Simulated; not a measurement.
# Mn4V2Ga2, BLYP with spin-orbit coupling: a self-consistent calculation at fixed positions

Program: an electronic-structure code (development build), plane waves with its own PAW datasets. The cell is strained, with displaced atoms. It was generated, and needn't be a real material.

## Input

Lengths are in Å, energies in eV and positions fractional. Keys for the starting density, mixing and convergence are left out.

```yaml
crystal:
  lattice:
    - [-3.064996, 0.021556, 2.939825]
    - [3.112855, -5.6e-05, 2.987685]
    - [-0.021612, 5.903073, 0.0215]
  atoms:
    - { symbol: Mn, position: [0.046729, 0.489269, 0.22538] }
    - { symbol: Mn, position: [0.47923, 0.00802, 0.748862] }
    - { symbol: Mn, position: [0.969231, 0.462742, 0.767074] }
    - { symbol: Mn, position: [0.486016, 0.000782, 0.26643] }
    - { symbol: V, position: [0.955292, 0.007509, 0.490558] }
    - { symbol: V, position: [0.489885, 0.544979, 0.027219] }
    - { symbol: Ga, position: [0.036457, 0.990316, 0.996622] }
    - { symbol: Ga, position: [0.492571, 0.48631, 0.493733] }
kpoints:
  mp_grid: { grid: [4, 4, 3], shift: [0.0, 0.0, 0.5] }
magnetization:
  noncollinear: true
  spin_orbit: true
scf:
  occupations: { method: fermi_dirac }
hamiltonian:
  pseudopotentials: { kind: paw_fr }
  xc: blyp
basis:
  ecutwfc: 420
```

## Result

- Free energy: -29048.5470 eV per cell, -3631.0684 eV per atom (its zero depends on the PAW datasets)
- Energy extrapolated to zero smearing: -29048.3664 eV per cell
- Valence electrons: 112
- k-points at the start of the run: 26
- Spin: spinor wavefunctions, with every site's spin moment under 0.01 μB

Electrons near each atom are the smooth valence density's integral over a sphere (radii in Å: Mn 1.40, V 1.40, Ga 1.40). The spheres may overlap, only waves up to 11 Å⁻¹ are summed, and the values aren't ionic charges.

| Atom | Electrons |
|---|---|
| Mn 1 | 14.90 |
| Mn 2 | 14.69 |
| Mn 3 | 14.65 |
| Mn 4 | 14.85 |
| V 5 | 12.31 |
| V 6 | 12.50 |
| Ga 7 | 12.52 |
| Ga 8 | 12.42 |

Long-wave Fourier components of the smooth valence density, as the integral over the cell of the density times exp(-iG·r), in electrons:

| h k l | d, Å | Re | Im |
|---|---|---|---|
| 0 0 1 | 5.903 | 1.91 | -2.68 |
| 0 1 0 | 4.311 | 0.77 | -2.32 |
| 1 0 0 | 4.243 | -1.28 | -4.66 |
| 0 1 1 | 3.482 | 0.22 | 5.89 |
| 0 1 -1 | 3.481 | -5.32 | 2.23 |
| 1 0 1 | 3.462 | 0.73 | -3.11 |
| 1 0 -1 | 3.429 | 10.5 | -7.03 |
| 1 -1 0 | 3.089 | -7.46 | 4.01 |
| 1 1 0 | 2.963 | -6.18 | -3.89 |
| 0 0 2 | 2.951 | -6.42 | 0.32 |
| 1 -1 1 | 2.745 | 2.70 | -3.80 |
| 1 -1 -1 | 2.728 | -6.45 | 1.11 |
| 1 1 1 | 2.656 | 4.59 | -7.27 |
| 1 1 -1 | 2.641 | -7.41 | -4.60 |

A later search on this cell and these settings reached a state 70 meV per atom lower, so the state above isn't the ground state.
